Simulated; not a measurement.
# Y2Rb2S4, r2SCAN: a self-consistent calculation at fixed positions

Program: an electronic-structure code (development build), plane waves with its own PAW datasets. The cell is disordered. It was generated, and needn't be a real material.

## Input

Lengths are in Å, energies in eV and positions fractional. Keys for the starting density, mixing and convergence are left out.

```yaml
crystal:
  lattice:
    - [6.944453, -0.492442, -0.459942]
    - [0.446639, 5.963522, -0.427988]
    - [-0.993923, -0.242417, 5.419158]
  atoms:
    - { symbol: "Y", position: [0.470051, 0.706579, 0.72406] }
    - { symbol: "Y", position: [0.980095, 0.61295, 0.5219] }
    - { symbol: Rb, position: [0.486465, 0.331708, 0.176898] }
    - { symbol: Rb, position: [0.816565, 0.142303, 0.75208] }
    - { symbol: S, position: [0.01844, 0.159005, 0.308244] }
    - { symbol: S, position: [0.880767, 0.62864, 0.994406] }
    - { symbol: S, position: [0.267605, 0.899756, 0.271655] }
    - { symbol: S, position: [0.604185, 0.851577, 0.252696] }
kpoints:
  mp_grid: { grid: [3, 3, 4], shift: [0.0, 0.5, 0.0] }
magnetization:
  spin_polarized: false
scf:
  occupations: { method: fermi_dirac }
  lower_state_search: "off"
hamiltonian:
  pseudopotentials: { kind: paw }
  xc: r2scan
basis:
  ecutwfc: 500
```

## Result

- Free energy: -17904.0352 eV per cell, -2238.0044 eV per atom (its zero depends on the PAW datasets)
- Energy extrapolated to zero smearing: -17903.9785 eV per cell
- Valence electrons: 64
- k-points at the start of the run: 19
- Spin: not polarised

Electrons near each atom are the smooth valence density's integral over a sphere (radii in Å: Y 1.40, Rb 1.40, S 1.32). The spheres may overlap, only waves up to 11 Å⁻¹ are summed, and the values aren't ionic charges.

| Atom | Electrons |
|---|---|
| Y 1 | 8.76 |
| Y 2 | 8.74 |
| Rb 3 | 7.51 |
| Rb 4 | 7.55 |
| S 5 | 5.30 |
| S 6 | 5.33 |
| S 7 | 5.24 |
| S 8 | 5.34 |

Long-wave Fourier components of the smooth valence density, as the integral over the cell of the density times exp(-iG·r), in electrons:

| h k l | d, Å | Re | Im |
|---|---|---|---|
| 1 0 0 | 6.769 | 0.15 | 6.55 |
| 0 1 0 | 5.945 | -1.83 | 8.49 |
| 0 0 1 | 5.308 | -4.01 | -3.73 |
| 1 0 -1 | 4.775 | -0.10 | 1.24 |
| 1 -1 0 | 4.519 | -3.93 | 2.72 |
| 1 1 0 | 4.417 | 0.97 | -3.80 |
| 0 1 -1 | 4.240 | 5.46 | 0.21 |
| 1 1 -1 | 3.919 | 0.58 | -4.14 |
| 1 0 1 | 3.759 | -11.9 | 4.11 |
| 0 1 1 | 3.728 | -4.47 | -7.51 |
| 1 -1 -1 | 3.554 | 14.8 | 2.23 |
| 2 0 0 | 3.385 | 13.4 | 8.12 |
| 1 -1 1 | 3.338 | -5.01 | -6.63 |
| 2 0 -1 | 3.230 | 3.27 | 3.79 |

This state isn't known to be the ground state.
